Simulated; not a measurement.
# Cu4Te2O8Cr2, PBE: a self-consistent calculation at fixed positions

Program: an electronic-structure code (development build), plane waves with its own PAW datasets. The cell is a stack of two films. It was generated, and needn't be a real material.

## Input

Lengths are in Å, energies in eV and positions fractional. Keys for the starting density, mixing and convergence are left out.

```yaml
crystal:
  lattice:
    - [6.278004, -0.089299, 0.038198]
    - [0.112669, -4.715175, 0.063756]
    - [0.047276, -0.100572, 7.896312]
  atoms:
    - { symbol: Cu, position: [0.915957, 0.046066, 0.099308] }
    - { symbol: Cu, position: [0.017411, 0.531483, 0.077065] }
    - { symbol: Te, position: [0.698559, 0.708909, 0.26965] }
    - { symbol: Te, position: [0.25318, 0.206529, 0.268675] }
    - { symbol: O, position: [0.0967, 0.546786, 0.636889] }
    - { symbol: O, position: [0.273736, 0.364662, 0.825405] }
    - { symbol: Cr, position: [0.003085, 0.209233, 0.761252] }
    - { symbol: Cr, position: [0.366052, 0.698708, 0.726321] }
    - { symbol: O, position: [0.082347, 0.910177, 0.8464] }
    - { symbol: O, position: [0.305791, 0.013817, 0.626163] }
    - { symbol: Cu, position: [0.596267, 0.20907, 0.4741] }
    - { symbol: Cu, position: [0.915125, 0.720331, 0.489207] }
    - { symbol: O, position: [0.813987, 0.373258, 0.877605] }
    - { symbol: O, position: [0.569031, 0.53041, 0.617762] }
    - { symbol: O, position: [0.854873, 0.042342, 0.613214] }
    - { symbol: O, position: [0.548623, 0.86108, 0.877146] }
kpoints:
  mp_grid: { grid: [3, 4, 3], shift: [0.0, 0.0, 0.0] }
magnetization:
  spin_polarized: false
scf:
  occupations: { method: fermi_dirac }
  lower_state_search: "off"
hamiltonian:
  pseudopotentials: { kind: paw }
  xc: pbe
basis:
  ecutwfc: 420
```

## Result

- Free energy: -51744.6045 eV per cell, -3234.0378 eV per atom (its zero depends on the PAW datasets)
- Energy extrapolated to zero smearing: -51744.4583 eV per cell
- Valence electrons: 184
- k-points at the start of the run: 19
- Spin: not polarised

Electrons near each atom are the smooth valence density's integral over a sphere (radii in Å: Cu 1.40, Te 1.40, O 0.95, Cr 1.40). The spheres may overlap, only waves up to 11 Å⁻¹ are summed, and the values aren't ionic charges.

| Atom | Electrons |
|---|---|
| Cu 1 | 18.47 |
| Cu 2 | 18.44 |
| Te 3 | 14.22 |
| Te 4 | 13.98 |
| O 5 | 5.68 |
| O 6 | 5.57 |
| Cr 7 | 16.14 |
| Cr 8 | 15.40 |
| O 9 | 5.72 |
| O 10 | 5.62 |
| Cu 11 | 18.52 |
| Cu 12 | 19.36 |
| O 13 | 5.59 |
| O 14 | 5.64 |
| O 15 | 5.71 |
| O 16 | 5.40 |

Long-wave Fourier components of the smooth valence density, as its integral over the cell times exp(-iG·r), in electrons:

| h k l | d, Å | Re | Im |
|---|---|---|---|
| 0 0 1 | 7.894 | -11.9 | 7.72 |
| 1 0 0 | 6.274 | 34.7 | 12.6 |
| 1 0 1 | 4.939 | 46.3 | -15.3 |
| 1 0 -1 | 4.885 | 9.65 | -4.80 |
| 0 1 0 | 4.712 | 1.08 | -1.55 |
| 0 1 1 | 4.093 | -3.41 | -6.89 |
| 0 1 -1 | 4.000 | 0.42 | -1.25 |
| 0 0 2 | 3.947 | -1.74 | -18.4 |
| 1 1 0 | 3.838 | -10.7 | 8.32 |
| 1 -1 0 | 3.701 | 8.39 | 2.75 |
| 1 1 1 | 3.490 | 16.9 | 8.68 |
| 1 1 -1 | 3.414 | -11.9 | -49.2 |
| 1 -1 -1 | 3.369 | 15.0 | 50.4 |
| 1 0 2 | 3.358 | 10.6 | 4.81 |

This state isn't known to be the ground state.
